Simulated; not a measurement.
# Li6Ge3Te3O18, r2SCAN: a self-consistent calculation at fixed positions

Program: an electronic-structure code (development build), plane waves with its own PAW datasets. The cell is a slab in vacuum. It was generated, and needn't be a real material.

## Input

Lengths are in Å, energies in eV and positions fractional. Keys for the starting density, mixing and convergence are left out.

```yaml
crystal:
  lattice:
    - [5.526699, 0.0, 0.0]
    - [-2.160532, 4.408065, 0.0]
    - [0.0, 0.0, 28.20459885]
  atoms:
    - { symbol: Li, position: [0.685982, 0.700244, 0.42200661] }
    - { symbol: Li, position: [0.456097, 0.091132, 0.55632093] }
    - { symbol: Li, position: [0.206557, 0.490502, 0.69863071] }
    - { symbol: Li, position: [0.944182, 0.300799, 0.37863834] }
    - { symbol: Li, position: [0.696084, 0.669059, 0.52194129] }
    - { symbol: Li, position: [0.451262, 0.094533, 0.66043226] }
    - { symbol: Ge, position: [0.484848, 0.556623, 0.30710528] }
    - { symbol: Ge, position: [0.260163, 0.968479, 0.44181289] }
    - { symbol: Ge, position: [0.019893, 0.388742, 0.59038247] }
    - { symbol: Te, position: [0.370028, 0.032244, 0.35332599] }
    - { symbol: Te, position: [0.141864, 0.425867, 0.48865595] }
    - { symbol: Te, position: [0.90522, 0.826895, 0.62994836] }
    - { symbol: O, position: [0.667874, 0.932597, 0.32509724] }
    - { symbol: O, position: [0.433013, 0.362461, 0.46452174] }
    - { symbol: O, position: [0.163728, 0.756042, 0.60401799] }
    - { symbol: O, position: [0.576731, 0.380222, 0.35838258] }
    - { symbol: O, position: [0.395426, 0.811443, 0.4931628] }
    - { symbol: O, position: [0.1208, 0.257481, 0.6367968] }
    - { symbol: O, position: [0.513827, 0.981599, 0.40468281] }
    - { symbol: O, position: [0.27873, 0.396572, 0.54604092] }
    - { symbol: O, position: [0.029415, 0.747689, 0.68392856] }
    - { symbol: O, position: [0.249994, 0.110492, 0.30136929] }
    - { symbol: O, position: [0.021475, 0.522661, 0.4386657] }
    - { symbol: O, position: [0.758996, 0.948721, 0.57996676] }
    - { symbol: O, position: [0.079096, 0.990764, 0.38754226] }
    - { symbol: O, position: [0.853892, 0.419461, 0.52399331] }
    - { symbol: O, position: [0.635254, 0.822962, 0.66814248] }
    - { symbol: O, position: [0.180946, 0.586558, 0.33258791] }
    - { symbol: O, position: [0.954667, 0.031013, 0.47429955] }
    - { symbol: O, position: [0.737511, 0.42168, 0.61595846] }
kpoints:
  mp_grid: { grid: [4, 4, 1], shift: [0.0, 0.0, 0.0] }
magnetization:
  spin_polarized: false
scf:
  occupations: { method: fermi_dirac, width: 0.0514 }
  lower_state_search: "off"
hamiltonian:
  pseudopotentials: { kind: paw }
  xc: r2scan
efield:
  axis: 3
  dipole_correction: true
  amplitude: 0.195
basis:
  ecutwfc: 500
```

## Result

- Free energy: -45347.2132 eV per cell, -1511.5738 eV per atom (its zero depends on the PAW datasets)
- Energy extrapolated to zero smearing: -45347.1613 eV per cell
- Valence electrons: 216
- k-points at the start of the run: 10
- Spin: not polarised

Electrons near each atom are the smooth valence density's integral over a sphere (radii in Å: Li 1.40, Ge 1.40, Te 1.40, O 0.95). The spheres may overlap, only waves up to 11 Å⁻¹ are summed, and the values aren't ionic charges.

| Atom | Electrons |
|---|---|
| Li 1 | 3.01 |
| Li 2 | 2.86 |
| Li 3 | 2.83 |
| Li 4 | 3.44 |
| Li 5 | 3.60 |
| Li 6 | 2.88 |
| Ge 7 | 14.04 |
| Ge 8 | 14.81 |
| Ge 9 | 15.73 |
| Te 10 | 17.41 |
| Te 11 | 16.81 |
| Te 12 | 16.53 |
| O 13 | 5.78 |
| O 14 | 5.90 |
| O 15 | 6.11 |
| O 16 | 6.21 |
| O 17 | 5.92 |
| O 18 | 6.00 |
| O 19 | 6.11 |
| O 20 | 5.93 |
| O 21 | 5.82 |
| O 22 | 5.89 |
| O 23 | 6.01 |
| O 24 | 5.85 |
| O 25 | 5.94 |
| O 26 | 5.87 |
| O 27 | 5.74 |
| O 28 | 5.75 |
| O 29 | 5.90 |
| O 30 | 5.98 |

Long-wave Fourier components of the smooth valence density, as its integral over the cell times exp(-iG·r), in electrons:

| h k l | d, Å | Re | Im |
|---|---|---|---|
| 0 0 1 | 28.205 | -158 | -14.0 |
| 0 0 2 | 14.102 | 38.9 | 8.30 |
| 0 0 3 | 9.402 | 41.4 | 8.77 |
| 0 0 4 | 7.051 | -37.9 | -11.4 |
| 0 0 5 | 5.641 | -7.09 | -9.32 |
| 1 0 0 | 4.963 | 12.0 | -29.6 |
| 1 0 1 | 4.888 | -37.2 | 59.5 |
| 1 0 -1 | 4.888 | 4.97 | -13.8 |
| 0 0 6 | 4.701 | 29.5 | 33.9 |
| 1 0 2 | 4.681 | 47.5 | -51.3 |
| 1 0 -2 | 4.681 | -6.48 | 29.6 |
| 0 1 0 | 4.408 | 0.80 | 4.15 |
| 1 -1 0 | 4.392 | -1.03 | 1.12 |
| 1 0 3 | 4.389 | -29.8 | 20.4 |

This state isn't known to be the ground state.
